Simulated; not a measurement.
# Fe2B8, r2SCAN: a self-consistent calculation at fixed positions

Program: an electronic-structure code (development build), plane waves with its own PAW datasets. The cell is strained, with displaced atoms. It was generated, and needn't be a real material.

## Input

Lengths are in Å, energies in eV and positions fractional. Keys for the starting density, mixing and convergence are left out.

```yaml
crystal:
  lattice:
    - [4.672206, -0.018862, 0.027687]
    - [-0.021826, 5.172443, 0.002557]
    - [0.018135, 0.001447, 3.064102]
  atoms:
    - { symbol: Fe, position: [0.984464, 0.97791, 0.991926] }
    - { symbol: Fe, position: [0.522166, 0.500699, 0.487679] }
    - { symbol: B, position: [0.262222, 0.337558, 0.005116] }
    - { symbol: B, position: [0.728221, 0.679147, 0.01324] }
    - { symbol: B, position: [0.755257, 0.170411, 0.491687] }
    - { symbol: B, position: [0.222393, 0.809957, 0.455011] }
    - { symbol: B, position: [0.313508, 0.142412, 0.512151] }
    - { symbol: B, position: [0.673774, 0.86937, 0.471813] }
    - { symbol: B, position: [0.831178, 0.380871, 0.019561] }
    - { symbol: B, position: [0.152981, 0.634387, 0.989705] }
kpoints:
  mp_grid: { grid: [4, 4, 6], shift: [0.5, 0.0, 0.0] }
magnetization:
  spin_polarized: false
scf:
  occupations: { method: fermi_dirac }
  lower_state_search: "off"
hamiltonian:
  pseudopotentials: { kind: paw }
  xc: r2scan
basis:
  ecutwfc: 500
```

## Result

- Free energy: -10223.8278 eV per cell, -1022.3828 eV per atom (its zero depends on the PAW datasets)
- Energy extrapolated to zero smearing: -10223.7835 eV per cell
- Valence electrons: 56
- k-points at the start of the run: 48
- Spin: not polarised

Electrons near each atom are the smooth valence density's integral over a sphere (radii in Å: Fe 1.40, B 1.15). The spheres may overlap, only waves up to 11 Å⁻¹ are summed, and the values aren't ionic charges.

| Atom | Electrons |
|---|---|
| Fe 1 | 17.17 |
| Fe 2 | 17.17 |
| B 3 | 3.35 |
| B 4 | 3.65 |
| B 5 | 3.38 |
| B 6 | 3.32 |
| B 7 | 3.14 |
| B 8 | 3.45 |
| B 9 | 3.32 |
| B 10 | 3.51 |

Long-wave Fourier components of the smooth valence density, as its integral over the cell times exp(-iG·r), in electrons:

| h k l | d, Å | Re | Im |
|---|---|---|---|
| 0 1 0 | 5.172 | -0.59 | 2.33 |
| 1 0 0 | 4.672 | 0.50 | 3.35 |
| 1 -1 0 | 3.481 | 23.0 | -2.19 |
| 1 1 0 | 3.453 | 22.2 | 1.66 |
| 0 0 1 | 3.064 | 0.15 | -1.23 |
| 0 1 1 | 2.637 | 16.4 | 2.89 |
| 0 1 -1 | 2.635 | 15.8 | 0.39 |
| 0 2 0 | 2.586 | 17.8 | 2.78 |
| 1 0 1 | 2.576 | 22.6 | 0.88 |
| 1 0 -1 | 2.548 | 21.8 | -1.76 |
| 2 0 0 | 2.336 | 13.5 | -1.38 |
| 1 -1 1 | 2.309 | 0.69 | 0.67 |
| 1 1 1 | 2.303 | -1.44 | 3.05 |
| 1 -1 -1 | 2.291 | 0.77 | 0.85 |

This state isn't known to be the ground state.
